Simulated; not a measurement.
# TlS2Rb, a composed functional: a self-consistent calculation at fixed positions

Program: an electronic-structure code (development build), plane waves with its own PAW datasets. The cell is a known structure type with other elements put in, at an estimated volume. It was generated, and needn't be a real material.

## Input

Lengths are in Å, energies in eV and positions fractional. Keys for the starting density, mixing and convergence are left out.

```yaml
crystal:
  lattice:
    - [2.012024, 3.484924, 0.0]
    - [-2.012024, 3.484924, 0.0]
    - [0.0, -2.323282, 7.590241]
  atoms:
    - { symbol: Tl, position: [0.5, 0.5, 0.5] }
    - { symbol: S, position: [0.2309, 0.2309, 0.6927] }
    - { symbol: S, position: [0.7691, 0.7691, 0.3073] }
    - { symbol: Rb, position: [0.0, 0.0, 0.0] }
kpoints:
  mp_grid: { grid: [3, 3, 1], shift: [0, 0, 0] }
magnetization:
  spin_polarized: false
scf:
  occupations: { method: fermi_dirac }
hamiltonian:
  pseudopotentials: { kind: paw }
  xc: { preset: r2scan0, exx: 0.398 }
basis:
  ecutwfc: 500
```

## Result

The hybrid ran on the mesh above. Its free energy and density were then corrected to a 5×5×3 mesh, by adding the change that an r2SCAN run showed between the two meshes.

- Free energy: -16545.6166 eV per cell, -4136.4042 eV per atom (its zero depends on the PAW datasets)
- Valence electrons: 34
- k-points at the start of the run: 4
- Spin: not polarised

Electrons near each atom are the smooth valence density's integral over a sphere (radii in Å: Tl 1.40, S 1.32, Rb 1.40). The spheres may overlap, only waves up to 11 Å⁻¹ are summed, and the values aren't ionic charges.

| Atom | Electrons |
|---|---|
| Tl 1 | 11.09 |
| S 2 | 5.28 |
| S 3 | 5.28 |
| Rb 4 | 7.48 |

Long-wave Fourier components of the smooth valence density, as its integral over the cell times exp(-iG·r), in electrons:

| h k l | d, Å | Re | Im |
|---|---|---|---|
| 0 0 1 | 7.590 | -7.63 | 0.00 |
| 0 0 2 | 3.795 | 8.16 | 0.00 |
| 1 1 -1 | 3.445 | -2.15 | 0.00 |
| 0 1 0 | 3.445 | -2.14 | 0.00 |
| 1 0 0 | 3.445 | -2.14 | 0.00 |
| 1 1 0 | 3.332 | 6.21 | 0.00 |
| 0 1 -1 | 3.332 | 6.21 | 0.00 |
| 1 0 -1 | 3.332 | 6.21 | 0.00 |
| 1 1 -2 | 2.972 | 15.6 | 0.00 |
| 0 1 1 | 2.972 | 15.6 | 0.00 |
| 1 0 1 | 2.972 | 15.6 | 0.00 |
| 1 1 1 | 2.768 | -0.05 | 0.00 |
| 0 1 -2 | 2.768 | -0.05 | 0.00 |
| 1 0 -2 | 2.768 | -0.05 | 0.00 |

This state isn't known to be the ground state.
